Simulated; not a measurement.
# TbIrO6Ba2, r2SCAN +U: a self-consistent calculation at fixed positions

Program: an electronic-structure code (development build), plane waves with its own PAW datasets. The cell matches entry 1529057 of the Crystallography Open Database, at 0.982 times its volume per atom.

## Input

Lengths are in Å, energies in eV and positions fractional. Keys for the starting density, mixing and convergence are left out.

```yaml
crystal:
  lattice:
    - [0.0, 4.16657, 4.16657]
    - [4.16657, 0.0, 4.16657]
    - [4.16657, 4.16657, 0.0]
  atoms:
    - { symbol: Tb, position: [0.5, 0.5, 0.5], spin: 6.0 }
    - { symbol: Ir, position: [0.0, 0.0, 0.0], spin: -1.0 }
    - { symbol: O, position: [0.765, 0.235, 0.235] }
    - { symbol: O, position: [0.235, 0.765, 0.235] }
    - { symbol: O, position: [0.235, 0.765, 0.765] }
    - { symbol: O, position: [0.765, 0.235, 0.765] }
    - { symbol: O, position: [0.235, 0.235, 0.765] }
    - { symbol: O, position: [0.765, 0.765, 0.235] }
    - { symbol: Ba, position: [0.25, 0.25, 0.25] }
    - { symbol: Ba, position: [0.75, 0.75, 0.75] }
kpoints:
  mp_grid: { grid: [4, 4, 4], shift: [0.0, 0.0, 0.0] }
magnetization:
  spin_polarized: true
  magnetic_field: -24.18
scf:
  occupations: { method: fermi_dirac }
hamiltonian:
  pseudopotentials: { kind: paw }
  xc: r2scan
  hubbard:
    projectors: all-electron-ortho-atomic
    sites:
      - { species: Ir, l: d, u: 3.2, j: 0.54 }
      - { species: Tb, l: f, u: 5.19, j: 0.47 }
basis:
  ecutwfc: 500
```

## Result

- Free energy: -37254.1756 eV per cell, -3725.4176 eV per atom (its zero depends on the PAW datasets)
- Energy extrapolated to zero smearing: -37254.1667 eV per cell
- Valence electrons: 92
- k-points at the start of the run: 36 (the crystal's symmetry wasn't imposed)
- Spin: collinear
- Total spin moment of the cell: about -4.0 μB

Electrons near each atom are the smooth valence density's integral over a sphere (radii in Å: Tb 1.40, Ir 1.40, O 0.95, Ba 1.40). The spheres may overlap, only waves up to 11 Å⁻¹ are summed, and the values aren't ionic charges. The spin moments are the program's own, from other spheres that don't overlap.

| Atom | Electrons | Spin moment, μB |
|---|---|---|
| Tb 1 | 17.07 | -5.89 |
| Ir 2 | 16.67 | 0.86 |
| O 3 | 5.75 | 0.11 |
| O 4 | 5.75 | 0.11 |
| O 5 | 5.75 | 0.11 |
| O 6 | 5.75 | 0.11 |
| O 7 | 5.75 | 0.11 |
| O 8 | 5.75 | 0.11 |
| Ba 9 | 7.36 | 0.01 |
| Ba 10 | 7.36 | 0.01 |

Long-wave Fourier components of the smooth valence density, as its integral over the cell times exp(-iG·r), in electrons:

| h k l | d, Å | Re | Im |
|---|---|---|---|
| 0 0 1 | 4.811 | 1.29 | 0.00 |
| 0 1 0 | 4.811 | 1.28 | 0.00 |
| 1 0 0 | 4.811 | 1.29 | 0.00 |
| 1 1 1 | 4.811 | 1.29 | 0.00 |
| 0 1 1 | 4.167 | 26.3 | 0.00 |
| 1 0 1 | 4.167 | 26.3 | 0.00 |
| 1 1 0 | 4.167 | 26.3 | 0.00 |
| 0 1 -1 | 2.946 | 18.7 | 0.00 |
| 1 0 -1 | 2.946 | 18.8 | 0.00 |
| 1 1 2 | 2.946 | 18.8 | 0.00 |
| 1 2 1 | 2.946 | 18.7 | 0.00 |
| 1 -1 0 | 2.946 | 18.7 | 0.00 |
| 2 1 1 | 2.946 | 18.8 | 0.00 |
| 0 1 2 | 2.513 | -2.58 | 0.00 |

This state isn't known to be the ground state. An open f shell has many self-consistent states, and a run often ends in a higher one.
